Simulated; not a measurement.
# Tl2Fe4Se6, LDA with spin-orbit coupling: a self-consistent calculation at fixed positions

Program: an electronic-structure code (development build), plane waves with its own PAW datasets. The cell is a known structure type with other elements put in, at an estimated volume. It was generated, and needn't be a real material.

## Input

Lengths are in Å, energies in eV and positions fractional. Keys for the starting density, mixing and convergence are left out.

```yaml
crystal:
  lattice:
    - [4.724944, 5.594192, 0.0]
    - [4.724944, -5.594192, 0.0]
    - [0.0, 0.0, -5.630606]
  atoms:
    - { symbol: Tl, position: [0.6609, 0.3391, 0.75] }
    - { symbol: Tl, position: [0.3391, 0.6609, 0.25] }
    - { symbol: Fe, position: [0.8518, 0.8518, 0.0] }
    - { symbol: Fe, position: [0.1482, 0.1482, 0.5] }
    - { symbol: Fe, position: [0.1482, 0.1482, 0.0] }
    - { symbol: Fe, position: [0.8518, 0.8518, 0.5] }
    - { symbol: Se, position: [0.1212, 0.8788, 0.75] }
    - { symbol: Se, position: [0.8788, 0.1212, 0.25] }
    - { symbol: Se, position: [0.6018, 0.8364, 0.75] }
    - { symbol: Se, position: [0.3982, 0.1636, 0.25] }
    - { symbol: Se, position: [0.8364, 0.6018, 0.25] }
    - { symbol: Se, position: [0.1636, 0.3982, 0.75] }
kpoints:
  mp_grid: { grid: [3, 3, 3], shift: [0.0, 0.0, 0.0] }
magnetization:
  noncollinear: true
  spin_orbit: true
scf:
  occupations: { method: gaussian, width: 0.1856 }
hamiltonian:
  pseudopotentials: { kind: paw_fr }
  xc: lda
basis:
  ecutwfc: 420
```

## Result

- Free energy: -72343.7172 eV per cell, -6028.6431 eV per atom (its zero depends on the PAW datasets)
- Energy extrapolated to zero smearing: -72343.6332 eV per cell
- Valence electrons: 186
- k-points at the start of the run: 8
- Spin: spinor wavefunctions, with every site's spin moment under 0.01 μB

Electrons near each atom are the smooth valence density's integral over a sphere (radii in Å: Tl 1.40, Fe 1.40, Se 1.40). The spheres may overlap, only waves up to 11 Å⁻¹ are summed, and the values aren't ionic charges.

| Atom | Electrons |
|---|---|
| Tl 1 | 11.10 |
| Tl 2 | 11.10 |
| Fe 3 | 15.88 |
| Fe 4 | 15.88 |
| Fe 5 | 15.88 |
| Fe 6 | 15.88 |
| Se 7 | 15.12 |
| Se 8 | 15.12 |
| Se 9 | 15.01 |
| Se 10 | 15.01 |
| Se 11 | 15.01 |
| Se 12 | 15.01 |

Long-wave Fourier components of the smooth valence density, as its integral over the cell times exp(-iG·r), in electrons:

| h k l | d, Å | Re | Im |
|---|---|---|---|
| 0 1 0 | 7.219 | 36.5 | 0.00 |
| 1 0 0 | 7.219 | 36.5 | 0.00 |
| 1 -1 0 | 5.594 | 55.0 | 0.00 |
| 1 1 0 | 4.725 | -19.5 | 0.00 |
| 0 1 1 | 4.440 | -9.03 | 0.00 |
| 0 1 -1 | 4.440 | 9.03 | 0.00 |
| 1 0 1 | 4.440 | 9.03 | 0.00 |
| 1 0 -1 | 4.440 | -9.03 | 0.00 |
| 1 -1 1 | 3.969 | -9.33 | 0.00 |
| 1 -1 -1 | 3.969 | 9.33 | 0.00 |
| 0 2 0 | 3.610 | -24.7 | 0.00 |
| 2 0 0 | 3.610 | -24.7 | 0.00 |
| 1 -2 0 | 3.469 | 35.0 | 0.00 |
| 2 -1 0 | 3.469 | 35.0 | 0.00 |

A later search on this cell and these settings reached a lower state, so the state above isn't the ground state.
